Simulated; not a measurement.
# BiSiCu2Se4, PBE: a self-consistent calculation at fixed positions

Program: an electronic-structure code (development build), plane waves with its own PAW datasets. The cell is a known structure type with other elements put in, then strained and with its atoms displaced. It was generated, and needn't be a real material.

## Input

Lengths are in Å, energies in eV and positions fractional. Keys for the starting density, mixing and convergence are left out.

```yaml
crystal:
  lattice:
    - [0.020974, 5.759039, -0.054028]
    - [5.605898, 0.020974, -0.032722]
    - [2.845497, 2.942942, -5.546306]
  atoms:
    - { symbol: Bi, position: [0.021894, 0.040051, 0.012399] }
    - { symbol: Si, position: [0.484436, 0.485618, 0.014008] }
    - { symbol: Cu, position: [0.744951, 0.239922, 0.550076] }
    - { symbol: Cu, position: [0.262844, 0.747037, 0.481263] }
    - { symbol: Se, position: [0.426703, 0.411401, 0.701512] }
    - { symbol: Se, position: [0.621427, 0.161691, 0.20902] }
    - { symbol: Se, position: [0.839717, 0.895621, 0.71623] }
    - { symbol: Se, position: [0.119387, 0.5834, 0.230164] }
kpoints:
  mp_grid: { grid: [4, 4, 3], shift: [0.5, 0.5, 0.5] }
magnetization:
  spin_polarized: false
scf:
  occupations: { method: fermi_dirac }
  lower_state_search: "off"
hamiltonian:
  pseudopotentials: { kind: paw }
  xc: pbe
basis:
  ecutwfc: 420
```

## Result

- Free energy: -48156.5961 eV per cell, -6019.5745 eV per atom (its zero depends on the PAW datasets)
- Energy extrapolated to zero smearing: -48156.5641 eV per cell
- Valence electrons: 121
- k-points at the start of the run: 24
- Spin: not polarised

Electrons near each atom are the smooth valence density's integral over a sphere (radii in Å: Bi 1.40, Si 1.40, Cu 1.40, Se 1.40). The spheres may overlap, only waves up to 11 Å⁻¹ are summed, and the values aren't ionic charges.

| Atom | Electrons |
|---|---|
| Bi 1 | 13.09 |
| Si 2 | 3.69 |
| Cu 3 | 19.30 |
| Cu 4 | 18.41 |
| Se 5 | 15.42 |
| Se 6 | 15.43 |
| Se 7 | 15.42 |
| Se 8 | 15.33 |

Long-wave Fourier components of the smooth valence density, as its integral over the cell times exp(-iG·r), in electrons:

| h k l | d, Å | Re | Im |
|---|---|---|---|
| 0 0 1 | 5.502 | -21.0 | 1.82 |
| 1 0 1 | 5.142 | -1.42 | -6.13 |
| 1 0 0 | 5.063 | 2.25 | 3.85 |
| 0 1 1 | 5.018 | 10.8 | -1.47 |
| 0 1 0 | 4.972 | 4.10 | -6.68 |
| 1 1 1 | 4.031 | -21.2 | 3.40 |
| 1 -1 0 | 4.002 | -20.5 | 6.10 |
| 1 1 2 | 3.286 | 52.3 | -51.8 |
| 1 -1 1 | 3.244 | 26.0 | 37.5 |
| 1 -1 -1 | 3.229 | 31.8 | -41.2 |
| 1 1 0 | 3.219 | 42.9 | 40.6 |
| 1 0 2 | 3.120 | 22.2 | -3.27 |
| 0 1 2 | 3.086 | -5.16 | 1.52 |
| 1 0 -1 | 3.067 | 20.2 | 4.42 |

This state isn't known to be the ground state.
